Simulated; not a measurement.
# Sr3As3Na3, PBE: a self-consistent calculation at fixed positions

Program: an electronic-structure code (development build), plane waves with its own PAW datasets. The cell is strained, with displaced atoms. It was generated, and needn't be a real material.

## Input

Lengths are in Å, energies in eV and positions fractional. Keys for the starting density, mixing and convergence are left out.

```yaml
crystal:
  lattice:
    - [4.018576, 7.032336, -1.6e-05]
    - [-3.99091, 7.016363, 0.009853]
    - [-0.00578, 0.003326, 4.781001]
  atoms:
    - { symbol: Sr, position: [0.577193, 0.412388, 0.513452] }
    - { symbol: Sr, position: [0.417289, 0.019654, 0.507491] }
    - { symbol: Sr, position: [0.993412, 0.598699, 0.529044] }
    - { symbol: As, position: [0.99642, 0.001662, 0.526871] }
    - { symbol: As, position: [0.332967, 0.337092, 0.001553] }
    - { symbol: As, position: [0.674895, 0.667604, 0.96628] }
    - { symbol: Na, position: [0.234385, 0.759065, 0.028362] }
    - { symbol: Na, position: [0.749377, 0.005247, 0.022255] }
    - { symbol: Na, position: [0.992559, 0.254065, 0.976677] }
kpoints:
  mp_grid: { grid: [3, 3, 4], shift: [0.0, 0.0, 0.0] }
magnetization:
  spin_polarized: false
scf:
  occupations: { method: fermi_dirac, width: 0.0237 }
  lower_state_search: "off"
hamiltonian:
  pseudopotentials: { kind: paw }
  xc: pbe
basis:
  ecutwfc: 420
```

## Result

- Free energy: -29667.8525 eV per cell, -3296.4281 eV per atom (its zero depends on the PAW datasets)
- Energy extrapolated to zero smearing: -29667.8525 eV per cell
- Valence electrons: 102
- k-points at the start of the run: 19
- Spin: not polarised

Electrons near each atom are the smooth valence density's integral over a sphere (radii in Å: Sr 1.40, As 1.40, Na 1.40). The spheres may overlap, only waves up to 11 Å⁻¹ are summed, and the values aren't ionic charges.

| Atom | Electrons |
|---|---|
| Sr 1 | 7.97 |
| Sr 2 | 7.97 |
| Sr 3 | 8.00 |
| As 4 | 13.95 |
| As 5 | 13.99 |
| As 6 | 13.96 |
| Na 7 | 8.29 |
| Na 8 | 8.32 |
| Na 9 | 8.30 |

Long-wave Fourier components of the smooth valence density, as the integral over the cell of the density times exp(-iG·r), in electrons:

| h k l | d, Å | Re | Im |
|---|---|---|---|
| 1 1 0 | 7.024 | 1.97 | 2.95 |
| 1 0 0 | 6.970 | 3.51 | 1.19 |
| 0 1 0 | 6.946 | 2.77 | -0.73 |
| 0 0 1 | 4.781 | 15.1 | 5.61 |
| 2 1 0 | 4.050 | 23.0 | -5.06 |
| 1 2 0 | 4.036 | 20.5 | 2.55 |
| 1 -1 0 | 4.005 | 21.2 | 1.03 |
| 1 1 1 | 3.955 | -7.92 | -1.75 |
| 1 1 -1 | 3.950 | -15.5 | 0.86 |
| 1 0 -1 | 3.945 | -7.52 | -2.11 |
| 0 1 1 | 3.943 | -12.4 | -1.15 |
| 1 0 1 | 3.940 | -13.2 | 2.37 |
| 0 1 -1 | 3.933 | -11.9 | 1.56 |
| 2 2 0 | 3.512 | 5.09 | 1.39 |

This state isn't known to be the ground state.
